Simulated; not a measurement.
# S8SnMo6, PBE: a self-consistent calculation at fixed positions

Program: an electronic-structure code (development build), plane waves with its own PAW datasets. The cell is strained, with displaced atoms. It was generated, and needn't be a real material.

## Input

Lengths are in Å, energies in eV and positions fractional. Keys for the starting density, mixing and convergence are left out.

```yaml
crystal:
  lattice:
    - [6.621959, -0.001752, 0.00602]
    - [0.032925, 6.655344, 0.008215]
    - [0.040688, 0.042844, 6.674383]
  atoms:
    - { symbol: S, position: [0.379899, 0.118371, 0.740209] }
    - { symbol: S, position: [0.755265, 0.361565, 0.119476] }
    - { symbol: S, position: [0.135503, 0.759442, 0.385324] }
    - { symbol: S, position: [0.630633, 0.873422, 0.25663] }
    - { symbol: S, position: [0.254266, 0.603928, 0.871932] }
    - { symbol: S, position: [0.864609, 0.238857, 0.614137] }
    - { symbol: S, position: [0.238121, 0.244114, 0.250485] }
    - { symbol: S, position: [0.768496, 0.754667, 0.772059] }
    - { symbol: Sn, position: [0.990306, 0.006794, 0.001666] }
    - { symbol: Mo, position: [0.231746, 0.41814, 0.569461] }
    - { symbol: Mo, position: [0.563012, 0.231514, 0.433042] }
    - { symbol: Mo, position: [0.415447, 0.560532, 0.239149] }
    - { symbol: Mo, position: [0.782938, 0.582329, 0.425742] }
    - { symbol: Mo, position: [0.43293, 0.785993, 0.58522] }
    - { symbol: Mo, position: [0.583033, 0.447639, 0.776701] }
kpoints:
  mp_grid: { grid: [3, 3, 3], shift: [0.5, 0.0, 0.0] }
magnetization:
  spin_polarized: false
scf:
  occupations: { method: fermi_dirac }
  lower_state_search: "off"
hamiltonian:
  pseudopotentials: { kind: paw }
  xc: pbe
basis:
  ecutwfc: 420
```

## Result

- Free energy: -42985.8923 eV per cell, -2865.7262 eV per atom (its zero depends on the PAW datasets)
- Energy extrapolated to zero smearing: -42985.7531 eV per cell
- Valence electrons: 146
- k-points at the start of the run: 14
- Spin: not polarised

Electrons near each atom are the smooth valence density's integral over a sphere (radii in Å: S 1.32, Sn 1.40, Mo 1.40). The spheres may overlap, only waves up to 11 Å⁻¹ are summed, and the values aren't ionic charges.

| Atom | Electrons |
|---|---|
| S 1 | 5.47 |
| S 2 | 5.35 |
| S 3 | 5.44 |
| S 4 | 5.40 |
| S 5 | 5.46 |
| S 6 | 5.43 |
| S 7 | 5.48 |
| S 8 | 5.41 |
| Sn 9 | 11.94 |
| Mo 10 | 12.86 |
| Mo 11 | 12.89 |
| Mo 12 | 12.78 |
| Mo 13 | 12.67 |
| Mo 14 | 12.76 |
| Mo 15 | 12.79 |

Long-wave Fourier components of the smooth valence density, as the integral over the cell of the density times exp(-iG·r), in electrons:

| h k l | d, Å | Re | Im |
|---|---|---|---|
| 0 0 1 | 6.674 | -28.9 | 0.77 |
| 0 1 0 | 6.655 | -26.9 | -0.74 |
| 1 0 0 | 6.622 | -27.0 | 0.38 |
| 0 1 1 | 4.731 | 18.2 | 0.46 |
| 1 0 1 | 4.717 | 20.9 | 0.59 |
| 1 1 0 | 4.705 | 19.1 | 0.89 |
| 0 1 -1 | 4.695 | 15.8 | -0.24 |
| 1 0 -1 | 4.684 | 17.4 | 3.94 |
| 1 -1 0 | 4.683 | 16.7 | 1.04 |
| 1 1 1 | 3.864 | 21.0 | -0.80 |
| 1 -1 -1 | 3.834 | 14.5 | 2.43 |
| 1 -1 1 | 3.833 | 14.9 | 1.35 |
| 1 1 -1 | 3.827 | 13.6 | -0.72 |
| 0 0 2 | 3.337 | 1.45 | 1.39 |

This state isn't known to be the ground state.
